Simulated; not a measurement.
# Cu4F8, PBE +U: a self-consistent calculation at fixed positions

Program: an electronic-structure code (development build), plane waves with its own PAW datasets. The cell matches entry 9009094 of the Crystallography Open Database, at 0.982 times its volume per atom.

## Input

Lengths are in Å, energies in eV and positions fractional. Keys for the starting density, mixing and convergence are left out.

```yaml
crystal:
  lattice:
    - [4.17950127, 0.0, 3.27801741]
    - [0.0, 4.5131353, 0.0]
    - [4.94617759, 0.0, -3.27801741]
  atoms:
    - { symbol: Cu, position: [0.0, 0.0, 0.0], spin: 1.0 }
    - { symbol: Cu, position: [0.5, 0.0, 0.5], spin: -1.0 }
    - { symbol: Cu, position: [0.0, 0.5, 0.5], spin: 1.0 }
    - { symbol: Cu, position: [0.5, 0.5, 0.0], spin: -1.0 }
    - { symbol: F, position: [0.172, 0.3, 0.128], spin: 0.0 }
    - { symbol: F, position: [0.672, 0.3, 0.628], spin: 0.0 }
    - { symbol: F, position: [0.328, 0.8, 0.872], spin: 0.0 }
    - { symbol: F, position: [0.828, 0.8, 0.372], spin: 0.0 }
    - { symbol: F, position: [0.328, 0.7, 0.372], spin: 0.0 }
    - { symbol: F, position: [0.828, 0.7, 0.872], spin: 0.0 }
    - { symbol: F, position: [0.172, 0.2, 0.628], spin: 0.0 }
    - { symbol: F, position: [0.672, 0.2, 0.128], spin: 0.0 }
kpoints:
  mp_grid: { grid: [4, 4, 3], shift: [0.5, 0.0, 0.0] }
magnetization:
  spin_polarized: true
scf:
  occupations: { method: gaussian, width: 0.056 }
hamiltonian:
  pseudopotentials: { kind: paw }
  xc: pbe
  hubbard:
    projectors: all-electron-ortho-atomic
    sites: [{ species: Cu, l: d, u_eff: 3.76 }]
basis:
  ecutwfc: 420
```

## Result

- Free energy: -32961.1493 eV per cell, -2746.7624 eV per atom (its zero depends on the PAW datasets)
- Energy extrapolated to zero smearing: -32961.1493 eV per cell
- Valence electrons: 132
- k-points at the start of the run: 18
- Spin: collinear
- Total spin moment of the cell: about 0.0 μB

Electrons near each atom are the smooth valence density's integral over a sphere (radii in Å: Cu 1.40, F 0.96). The spheres may overlap, only waves up to 11 Å⁻¹ are summed, and the values aren't ionic charges. The spin moments are the program's own, from other spheres that don't overlap.

| Atom | Electrons | Spin moment, μB |
|---|---|---|
| Cu 1 | 18.95 | 0.74 |
| Cu 2 | 18.95 | -0.74 |
| Cu 3 | 18.95 | 0.74 |
| Cu 4 | 18.95 | -0.74 |
| F 5 | 6.73 | 0.00 |
| F 6 | 6.73 | 0.00 |
| F 7 | 6.73 | 0.00 |
| F 8 | 6.73 | 0.00 |
| F 9 | 6.73 | 0.00 |
| F 10 | 6.73 | 0.00 |
| F 11 | 6.73 | 0.00 |
| F 12 | 6.73 | 0.00 |

Long-wave Fourier components of the smooth valence density, as its integral over the cell times exp(-iG·r), in electrons:

| h k l | d, Å | Re | Im |
|---|---|---|---|
| 1 1 1 | 3.198 | 63.2 | 0.00 |
| 1 -1 1 | 3.198 | 63.2 | 0.00 |
| 0 0 2 | 2.816 | 54.2 | 0.00 |
| 1 1 -1 | 2.652 | 42.2 | 0.00 |
| 1 -1 -1 | 2.652 | 42.2 | 0.00 |
| 2 0 0 | 2.521 | 31.1 | 0.00 |
| 0 1 2 | 2.389 | -35.6 | 0.00 |
| 0 1 -2 | 2.389 | 35.6 | 0.00 |
| 2 0 2 | 2.266 | 20.7 | 0.00 |
| 0 2 0 | 2.257 | 20.7 | 0.00 |
| 2 1 0 | 2.201 | -27.8 | 0.00 |
| 2 -1 0 | 2.201 | 27.8 | 0.00 |
| 2 1 2 | 2.025 | 18.2 | 0.00 |
| 2 -1 2 | 2.025 | -18.2 | 0.00 |

This state isn't known to be the ground state.
